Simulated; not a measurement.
# Ba2B2O6Mg, PBE: a self-consistent calculation at fixed positions

Program: an electronic-structure code (development build), plane waves with its own PAW datasets. The cell is strained, with displaced atoms. It was generated, and needn't be a real material.

## Input

Lengths are in Å, energies in eV and positions fractional. Keys for the starting density, mixing and convergence are left out.

```yaml
crystal:
  lattice:
    - [2.64687, 4.527536, 0.015224]
    - [-2.588644, 4.49392, 0.045846]
    - [-0.050968, -2.970813, 5.459048]
  atoms:
    - { symbol: Ba, position: [0.196641, 0.241204, 0.65732] }
    - { symbol: Ba, position: [0.769832, 0.771115, 0.313199] }
    - { symbol: B, position: [0.40412, 0.403098, 0.226242] }
    - { symbol: B, position: [0.590026, 0.598401, 0.765745] }
    - { symbol: O, position: [0.245077, 0.738363, 0.243893] }
    - { symbol: O, position: [0.277437, 0.266097, 0.24562] }
    - { symbol: O, position: [0.693511, 0.265575, 0.227509] }
    - { symbol: O, position: [0.749634, 0.290126, 0.769003] }
    - { symbol: O, position: [0.265481, 0.767603, 0.759415] }
    - { symbol: O, position: [0.735273, 0.739932, 0.77393] }
    - { symbol: Mg, position: [0.988194, 0.986021, 0.999018] }
kpoints:
  mp_grid: { grid: [4, 4, 4], shift: [0.5, 0.5, 0.5] }
magnetization:
  spin_polarized: false
scf:
  occupations: { method: fermi_dirac }
  lower_state_search: "off"
hamiltonian:
  pseudopotentials: { kind: paw }
  xc: pbe
basis:
  ecutwfc: 420
```

## Result

- Free energy: -17553.3323 eV per cell, -1595.7575 eV per atom (its zero depends on the PAW datasets)
- Energy extrapolated to zero smearing: -17553.3323 eV per cell
- Valence electrons: 72
- k-points at the start of the run: 32
- Spin: not polarised

Electrons near each atom are the smooth valence density's integral over a sphere (radii in Å: Ba 1.40, B 1.15, O 0.95, Mg 1.40). The spheres may overlap, only waves up to 11 Å⁻¹ are summed, and the values aren't ionic charges.

| Atom | Electrons |
|---|---|
| Ba 1 | 7.48 |
| Ba 2 | 7.48 |
| B 3 | 5.91 |
| B 4 | 5.52 |
| O 5 | 5.84 |
| O 6 | 6.02 |
| O 7 | 5.97 |
| O 8 | 5.88 |
| O 9 | 5.82 |
| O 10 | 6.02 |
| Mg 11 | 9.63 |

Long-wave Fourier components of the smooth valence density, as the integral over the cell of the density times exp(-iG·r), in electrons:

| h k l | d, Å | Re | Im |
|---|---|---|---|
| 0 0 1 | 5.479 | 5.69 | -0.59 |
| 1 0 0 | 4.384 | 4.04 | 0.53 |
| 0 1 0 | 4.361 | 3.66 | 0.87 |
| 1 1 -1 | 4.334 | 1.07 | 1.28 |
| 1 0 -1 | 3.989 | 9.52 | 0.32 |
| 1 1 0 | 3.977 | 9.38 | 0.75 |
| 0 1 -1 | 3.921 | 10.1 | 1.29 |
| 0 1 1 | 3.061 | 2.00 | 1.14 |
| 1 0 1 | 3.046 | 1.06 | 4.24 |
| 1 1 -2 | 3.017 | 1.33 | 1.44 |
| 0 0 2 | 2.739 | -23.7 | 0.43 |
| 1 1 1 | 2.674 | 18.4 | 1.60 |
| 1 0 -2 | 2.670 | 16.3 | 0.38 |
| 0 1 -2 | 2.634 | 16.2 | -0.52 |

This state isn't known to be the ground state.
